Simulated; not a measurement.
# Cu4S8Y4, a composed functional: a self-consistent calculation at fixed positions

Program: an electronic-structure code (development build), plane waves with its own PAW datasets. The cell is strained, with displaced atoms. It was generated, and needn't be a real material.

## Input

Lengths are in Å, energies in eV and positions fractional. Keys for the starting density, mixing and convergence are left out.

```yaml
crystal:
  lattice:
    - [13.509842, 0.12918, 0.009089]
    - [0.038229, 3.981227, 0.026539]
    - [0.00425, 0.041935, 6.314724]
  atoms:
    - { symbol: Cu, position: [0.442944, 0.20164, 0.383109] }
    - { symbol: Cu, position: [0.054208, 0.754481, 0.902816] }
    - { symbol: Cu, position: [0.94431, 0.234002, 0.185066] }
    - { symbol: Cu, position: [0.562567, 0.76152, 0.609434] }
    - { symbol: S, position: [0.47551, 0.322055, 0.748485] }
    - { symbol: S, position: [0.036442, 0.819922, 0.287213] }
    - { symbol: S, position: [0.969431, 0.218805, 0.761056] }
    - { symbol: S, position: [0.538167, 0.767118, 0.220413] }
    - { symbol: "Y", position: [0.124937, 0.192218, 0.471412] }
    - { symbol: "Y", position: [0.35826, 0.823929, 0.006792] }
    - { symbol: "Y", position: [0.599862, 0.263816, 0.020138] }
    - { symbol: "Y", position: [0.854995, 0.770741, 0.537202] }
    - { symbol: S, position: [0.29802, 0.26565, 0.2403] }
    - { symbol: S, position: [0.211886, 0.722873, 0.806356] }
    - { symbol: S, position: [0.780101, 0.25486, 0.251422] }
    - { symbol: S, position: [0.696082, 0.732442, 0.796064] }
kpoints:
  mp_grid: { grid: [2, 5, 3], shift: [0.0, 0.0, 0.0] }
magnetization:
  spin_polarized: false
scf:
  occupations: { method: gaussian, width: 0.0141 }
  lower_state_search: "off"
hamiltonian:
  pseudopotentials: { kind: paw }
  xc:
    exchange: { pbe: { weight: 1.0, kappa: 0.988, mu: 0.1508 } }
    correlation: { pbe: { weight: 1.0, beta: 0.0663 } }
basis:
  ecutwfc: 420
```

## Result

- Free energy: -48743.6021 eV per cell, -3046.4751 eV per atom (its zero depends on the PAW datasets)
- Energy extrapolated to zero smearing: -48743.6021 eV per cell
- Valence electrons: 168
- k-points at the start of the run: 16
- Spin: not polarised

Electrons near each atom are the smooth valence density's integral over a sphere (radii in Å: Cu 1.40, S 1.32, Y 1.40). The spheres may overlap, only waves up to 11 Å⁻¹ are summed, and the values aren't ionic charges.

| Atom | Electrons |
|---|---|
| Cu 1 | 18.66 |
| Cu 2 | 18.58 |
| Cu 3 | 18.67 |
| Cu 4 | 18.69 |
| S 5 | 5.51 |
| S 6 | 5.69 |
| S 7 | 5.38 |
| S 8 | 5.56 |
| Y 9 | 9.01 |
| Y 10 | 9.07 |
| Y 11 | 9.16 |
| Y 12 | 8.75 |
| S 13 | 5.55 |
| S 14 | 5.44 |
| S 15 | 5.33 |
| S 16 | 5.48 |

Long-wave Fourier components of the smooth valence density, as its integral over the cell times exp(-iG·r), in electrons:

| h k l | d, Å | Re | Im |
|---|---|---|---|
| 1 0 0 | 13.508 | -2.08 | -0.04 |
| 2 0 0 | 6.754 | 53.2 | -2.67 |
| 0 0 1 | 6.314 | -1.32 | -7.94 |
| 1 0 1 | 5.723 | 17.9 | -9.03 |
| 1 0 -1 | 5.718 | 21.3 | -1.81 |
| 2 0 1 | 4.615 | 26.5 | -8.59 |
| 2 0 -1 | 4.610 | -31.9 | 0.61 |
| 3 0 0 | 4.503 | 1.36 | 2.91 |
| 0 1 0 | 3.980 | 13.5 | 0.41 |
| 1 1 0 | 3.838 | -0.64 | -3.55 |
| 1 -1 0 | 3.798 | 2.20 | -4.24 |
| 3 0 1 | 3.668 | 35.9 | -2.35 |
| 3 0 -1 | 3.664 | 37.6 | 3.01 |
| 2 1 0 | 3.458 | 36.0 | -0.48 |

This state isn't known to be the ground state.
